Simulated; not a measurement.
# NdCo3, PBE: a self-consistent calculation at fixed positions

Program: an electronic-structure code (development build), plane waves with its own PAW datasets. The cell is a known structure type with other elements put in, at an estimated volume. It was generated, and needn't be a real material.

## Input

Lengths are in Å, energies in eV and positions fractional. Keys for the starting density, mixing and convergence are left out.

```yaml
crystal:
  lattice:
    - [3.920371, 0.0, 0.0]
    - [0.0, 3.920371, 0.0]
    - [0.0, 0.0, 3.920371]
  atoms:
    - { symbol: Nd, position: [0.0, 0.0, 0.0] }
    - { symbol: Co, position: [0.0, 0.5, 0.5] }
    - { symbol: Co, position: [0.5, 0.0, 0.5] }
    - { symbol: Co, position: [0.5, 0.5, 0.0] }
kpoints:
  mp_grid: { grid: [5, 5, 5], shift: [0.5, 0.5, 0.5] }
magnetization:
  spin_polarized: false
scf:
  occupations: { method: fermi_dirac }
  lower_state_search: "off"
hamiltonian:
  pseudopotentials: { kind: paw }
  xc: pbe
basis:
  ecutwfc: 420
```

## Result

- Free energy: -22707.7685 eV per cell, -5676.9421 eV per atom (its zero depends on the PAW datasets)
- Energy extrapolated to zero smearing: -22707.5486 eV per cell
- Valence electrons: 65
- k-points at the start of the run: 10
- Spin: not polarised

Electrons near each atom are the smooth valence density's integral over a sphere (radii in Å: Nd 1.40, Co 1.39). The spheres may overlap, only waves up to 11 Å⁻¹ are summed, and the values aren't ionic charges.

| Atom | Electrons |
|---|---|
| Nd 1 | 11.85 |
| Co 2 | 16.56 |
| Co 3 | 16.56 |
| Co 4 | 16.56 |

Long-wave Fourier components of the smooth valence density, as its integral over the cell times exp(-iG·r), in electrons:

| h k l | d, Å | Re | Im |
|---|---|---|---|
| 0 0 1 | 3.920 | -5.41 | 0.00 |
| 0 1 0 | 3.920 | -5.41 | 0.00 |
| 1 0 0 | 3.920 | -5.41 | 0.00 |
| 0 1 1 | 2.772 | -6.23 | 0.00 |
| 0 1 -1 | 2.772 | -6.23 | 0.00 |
| 1 0 1 | 2.772 | -6.23 | 0.00 |
| 1 0 -1 | 2.772 | -6.23 | 0.00 |
| 1 1 0 | 2.772 | -6.23 | 0.00 |
| 1 -1 0 | 2.772 | -6.23 | 0.00 |
| 1 1 1 | 2.263 | 35.7 | 0.00 |
| 1 1 -1 | 2.263 | 35.7 | 0.00 |
| 1 -1 1 | 2.263 | 35.7 | 0.00 |
| 1 -1 -1 | 2.263 | 35.7 | 0.00 |
| 0 0 2 | 1.960 | 31.0 | 0.00 |

This state isn't known to be the ground state.
